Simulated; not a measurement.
# Hf2Te2Ge2, r2SCAN: a self-consistent calculation at fixed positions

Program: an electronic-structure code (development build), plane waves with its own PAW datasets. The cell is strained, with displaced atoms. It was generated, and needn't be a real material.

## Input

Lengths are in Å, energies in eV and positions fractional. Keys for the starting density, mixing and convergence are left out.

```yaml
crystal:
  lattice:
    - [3.849045, 0.012971, -0.004862]
    - [0.012971, 3.902433, -0.001388]
    - [-0.010678, -0.003049, 8.519107]
  atoms:
    - { symbol: Hf, position: [0.983194, 0.534897, 0.228677] }
    - { symbol: Hf, position: [0.41582, 0.945911, 0.75386] }
    - { symbol: Te, position: [0.007877, 0.480906, 0.581692] }
    - { symbol: Te, position: [0.374623, 0.935032, 0.414489] }
    - { symbol: Ge, position: [0.126083, 0.95712, 0.008027] }
    - { symbol: Ge, position: [0.481562, 0.499443, 0.99507] }
kpoints:
  mp_grid: { grid: [5, 5, 2], shift: [0.0, 0.5, 0.0] }
magnetization:
  spin_polarized: false
scf:
  occupations: { method: fermi_dirac, width: 0.0738 }
  lower_state_search: "off"
hamiltonian:
  pseudopotentials: { kind: paw }
  xc: r2scan
basis:
  ecutwfc: 500
```

## Result

- Free energy: -54061.6354 eV per cell, -9010.2726 eV per atom (its zero depends on the PAW datasets)
- Energy extrapolated to zero smearing: -54061.6207 eV per cell
- Valence electrons: 112
- k-points at the start of the run: 26
- Spin: not polarised

Electrons near each atom are the smooth valence density's integral over a sphere (radii in Å: Hf 1.40, Te 1.40, Ge 1.40). The spheres may overlap, only waves up to 11 Å⁻¹ are summed, and the values aren't ionic charges.

| Atom | Electrons |
|---|---|
| Hf 1 | 24.02 |
| Hf 2 | 24.02 |
| Te 3 | 14.36 |
| Te 4 | 14.39 |
| Ge 5 | 13.50 |
| Ge 6 | 13.38 |

Long-wave Fourier components of the smooth valence density, as its integral over the cell times exp(-iG·r), in electrons:

| h k l | d, Å | Re | Im |
|---|---|---|---|
| 0 0 1 | 8.519 | 4.80 | -0.35 |
| 0 0 2 | 4.260 | -6.23 | -4.63 |
| 0 1 0 | 3.902 | -1.91 | 17.2 |
| 1 0 0 | 3.849 | 2.78 | -25.6 |
| 0 1 -1 | 3.549 | -2.38 | -24.5 |
| 0 1 1 | 3.547 | -0.95 | 26.5 |
| 1 0 -1 | 3.511 | -11.4 | 25.1 |
| 1 0 1 | 3.504 | 3.97 | -28.5 |
| 0 1 -2 | 2.878 | 2.02 | -24.3 |
| 0 1 2 | 2.876 | -4.23 | 13.1 |
| 1 0 -2 | 2.859 | -8.35 | 15.5 |
| 1 0 2 | 2.852 | 2.78 | -23.8 |
| 0 0 3 | 2.840 | 10.9 | -1.83 |
| 1 1 0 | 2.749 | -21.3 | -22.8 |

This state isn't known to be the ground state.
